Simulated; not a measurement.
# U2Mn4, PBE +U: a self-consistent calculation at fixed positions

Program: an electronic-structure code (development build), plane waves with its own PAW datasets. The cell matches entry 1538764 of the Crystallography Open Database, at 1.035 times its volume per atom.

## Input

Lengths are in Å, energies in eV and positions fractional. Keys for the starting density, mixing and convergence are left out.

```yaml
crystal:
  lattice:
    - [0.0, 3.62241524, 3.62241524]
    - [3.62241524, 0.0, 3.62241524]
    - [3.62241524, 3.62241524, 0.0]
  atoms:
    - { symbol: U, position: [0.0, 0.0, 0.0], spin: 2.0 }
    - { symbol: U, position: [0.25, 0.25, 0.25], spin: -2.0 }
    - { symbol: Mn, position: [0.625, 0.625, 0.625], spin: 4.5 }
    - { symbol: Mn, position: [0.125, 0.625, 0.625], spin: -4.5 }
    - { symbol: Mn, position: [0.625, 0.625, 0.125], spin: 4.5 }
    - { symbol: Mn, position: [0.625, 0.125, 0.625], spin: -4.5 }
kpoints:
  mp_grid: { grid: [4, 4, 4], shift: [0.0, 0.0, 0.0] }
magnetization:
  spin_polarized: true
scf:
  occupations: { method: fermi_dirac, width: 0.0338 }
hamiltonian:
  pseudopotentials: { kind: paw }
  xc: pbe
  hubbard:
    projectors: all-electron-ortho-atomic
    sites:
      - { species: Mn, l: d, u: 3.18, j: 0.67 }
      - { species: U, l: f, u: 5.4, j: 0.71 }
basis:
  ecutwfc: 420
```

## Result

- Free energy: -43763.6047 eV per cell, -7293.9341 eV per atom (its zero depends on the PAW datasets)
- Energy extrapolated to zero smearing: -43763.5948 eV per cell
- Valence electrons: 88
- k-points at the start of the run: 36 (the crystal's symmetry wasn't imposed)
- Spin: collinear
- Total spin moment of the cell: about 0.0 μB

Electrons near each atom are the smooth valence density's integral over a sphere (radii in Å: U 1.40, Mn 1.40). The spheres may overlap, only waves up to 11 Å⁻¹ are summed, and the values aren't ionic charges. The spin moments are the program's own, from other spheres that don't overlap.

| Atom | Electrons | Spin moment, μB |
|---|---|---|
| U 1 | 11.31 | 2.59 |
| U 2 | 11.31 | -2.59 |
| Mn 3 | 14.79 | 3.40 |
| Mn 4 | 14.79 | -3.40 |
| Mn 5 | 14.79 | 3.40 |
| Mn 6 | 14.79 | -3.40 |

Long-wave Fourier components of the smooth valence density, as the integral over the cell of the density times exp(-iG·r), in electrons:

| h k l | d, Å | Re | Im |
|---|---|---|---|
| 0 1 0 | 4.183 | -8.80 | 8.80 |
| 1 0 0 | 4.183 | -8.80 | 8.80 |
| 1 1 1 | 4.183 | -8.80 | -8.80 |
| 0 0 1 | 4.183 | -8.80 | 8.80 |
| 1 1 2 | 2.561 | 8.29 | 0.00 |
| 1 2 1 | 2.561 | 8.21 | -0.01 |
| 1 -1 0 | 2.561 | 8.29 | 0.00 |
| 2 1 1 | 2.561 | 8.21 | -0.01 |
| 0 1 -1 | 2.561 | 8.21 | -0.01 |
| 1 0 -1 | 2.561 | 8.21 | -0.01 |
| 0 2 1 | 2.184 | 14.3 | 14.2 |
| 1 2 2 | 2.184 | 14.2 | -14.3 |
| 2 0 1 | 2.184 | 14.3 | 14.2 |
| 2 1 2 | 2.184 | 14.2 | -14.3 |

A later search on this cell and these settings reached a lower state, so the state above isn't the ground state. An open f shell has many self-consistent states, and a run often ends in a higher one.
